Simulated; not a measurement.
# Pt6Eu2P2, PBE: a self-consistent calculation at fixed positions

Program: an electronic-structure code (development build), plane waves with its own PAW datasets. The cell is disordered. It was generated, and needn't be a real material.

## Input

Lengths are in Å, energies in eV and positions fractional. Keys for the starting density, mixing and convergence are left out.

```yaml
crystal:
  lattice:
    - [5.738064, -0.296428, -0.254115]
    - [0.083766, 5.659788, 0.481024]
    - [0.94287, -0.310138, 6.06924]
  atoms:
    - { symbol: Pt, position: [0.16388, 0.31173, 0.628977] }
    - { symbol: Pt, position: [0.515569, 0.60028, 0.677422] }
    - { symbol: Pt, position: [0.281447, 0.606633, 0.241465] }
    - { symbol: Pt, position: [0.553074, 0.125052, 0.769362] }
    - { symbol: Pt, position: [0.852938, 0.92739, 0.487244] }
    - { symbol: Pt, position: [0.854062, 0.486643, 0.397583] }
    - { symbol: Eu, position: [0.100278, 0.843804, 0.86888] }
    - { symbol: Eu, position: [0.494881, 0.147516, 0.258503] }
    - { symbol: P, position: [0.028413, 0.182351, 0.183116] }
    - { symbol: P, position: [0.624647, 0.765398, 0.00954] }
kpoints:
  mp_grid: { grid: [3, 3, 3], shift: [0.0, 0.5, 0.5] }
magnetization:
  spin_polarized: false
scf:
  occupations: { method: fermi_dirac }
  lower_state_search: "off"
hamiltonian:
  pseudopotentials: { kind: paw }
  xc: pbe
basis:
  ecutwfc: 420
```

## Result

- Free energy: -94174.3360 eV per cell, -9417.4336 eV per atom (its zero depends on the PAW datasets)
- Energy extrapolated to zero smearing: -94173.4859 eV per cell
- Valence electrons: 152
- k-points at the start of the run: 14
- Spin: not polarised

Electrons near each atom are the smooth valence density's integral over a sphere (radii in Å: Pt 1.40, Eu 1.40, P 1.39). The spheres may overlap, only waves up to 11 Å⁻¹ are summed, and the values aren't ionic charges.

| Atom | Electrons |
|---|---|
| Pt 1 | 16.97 |
| Pt 2 | 17.04 |
| Pt 3 | 16.99 |
| Pt 4 | 16.96 |
| Pt 5 | 17.07 |
| Pt 6 | 17.14 |
| Eu 7 | 14.83 |
| Eu 8 | 14.85 |
| P 9 | 4.63 |
| P 10 | 4.67 |

Long-wave Fourier components of the smooth valence density, as its integral over the cell times exp(-iG·r), in electrons:

| h k l | d, Å | Re | Im |
|---|---|---|---|
| 0 0 1 | 6.106 | -28.9 | 7.19 |
| 1 0 0 | 5.710 | -8.04 | -4.05 |
| 0 1 0 | 5.671 | -2.90 | -0.32 |
| 1 0 1 | 4.429 | -7.86 | -21.9 |
| 0 1 1 | 4.242 | 13.3 | 19.1 |
| 1 -1 0 | 4.117 | 0.51 | 2.64 |
| 0 1 -1 | 4.074 | 12.0 | -1.83 |
| 1 0 -1 | 3.953 | -10.1 | -9.04 |
| 1 1 0 | 3.937 | -1.27 | 20.4 |
| 1 -1 1 | 3.500 | -14.1 | 5.97 |
| 1 1 1 | 3.482 | 16.9 | 4.95 |
| 1 -1 -1 | 3.333 | -12.7 | -29.4 |
| 1 1 -1 | 3.159 | 8.09 | 0.40 |
| 0 0 2 | 3.053 | -24.8 | 3.26 |

This state isn't known to be the ground state.
